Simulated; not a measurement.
# Sc2Na4, PBE: a self-consistent calculation at fixed positions

Program: an electronic-structure code (development build), plane waves with its own PAW datasets. The cell is a known structure type with other elements put in, then strained and with its atoms displaced. It was generated, and needn't be a real material.

## Input

Lengths are in Å, energies in eV and positions fractional. Keys for the starting density, mixing and convergence are left out.

```yaml
crystal:
  lattice:
    - [0.013461, 3.866493, 3.850514]
    - [3.84239, 0.013967, 3.850008]
    - [3.915886, 3.939483, -0.059529]
  atoms:
    - { symbol: Sc, position: [0.004578, 0.986567, 0.98822] }
    - { symbol: Sc, position: [0.243759, 0.285397, 0.248638] }
    - { symbol: Na, position: [0.620823, 0.628114, 0.623745] }
    - { symbol: Na, position: [0.175803, 0.596382, 0.625679] }
    - { symbol: Na, position: [0.626241, 0.615342, 0.142937] }
    - { symbol: Na, position: [0.629233, 0.111193, 0.630609] }
kpoints:
  mp_grid: { grid: [4, 4, 4], shift: [0.0, 0.0, 0.5] }
magnetization:
  spin_polarized: false
scf:
  occupations: { method: fermi_dirac }
  lower_state_search: "off"
hamiltonian:
  pseudopotentials: { kind: paw }
  xc: pbe
basis:
  ecutwfc: 420
```

## Result

- Free energy: -10212.1993 eV per cell, -1702.0332 eV per atom (its zero depends on the PAW datasets)
- Energy extrapolated to zero smearing: -10212.0914 eV per cell
- Valence electrons: 58
- k-points at the start of the run: 32
- Spin: not polarised

Electrons near each atom are the smooth valence density's integral over a sphere (radii in Å: Sc 1.40, Na 1.40). The spheres may overlap, only waves up to 11 Å⁻¹ are summed, and the values aren't ionic charges.

| Atom | Electrons |
|---|---|
| Sc 1 | 9.48 |
| Sc 2 | 9.50 |
| Na 3 | 8.60 |
| Na 4 | 8.59 |
| Na 5 | 8.60 |
| Na 6 | 8.58 |

Long-wave Fourier components of the smooth valence density, as its integral over the cell times exp(-iG·r), in electrons:

| h k l | d, Å | Re | Im |
|---|---|---|---|
| 0 0 1 | 4.563 | -2.88 | 2.69 |
| 1 1 1 | 4.471 | -2.09 | -0.45 |
| 1 0 0 | 4.450 | -4.09 | 0.90 |
| 0 1 0 | 4.449 | -5.01 | 2.63 |
| 1 0 1 | 3.895 | 2.98 | -0.44 |
| 1 1 0 | 3.879 | 1.11 | 1.74 |
| 0 1 1 | 3.871 | 1.25 | 2.91 |
| 1 1 2 | 2.777 | 11.5 | 0.17 |
| 0 1 -1 | 2.769 | 11.4 | -2.15 |
| 1 0 -1 | 2.761 | 11.9 | 1.05 |
| 2 1 1 | 2.728 | 12.1 | 1.93 |
| 1 2 1 | 2.720 | 10.9 | -1.44 |
| 1 -1 0 | 2.716 | 11.9 | 4.42 |
| 1 0 2 | 2.374 | 13.1 | 14.3 |

This state isn't known to be the ground state.
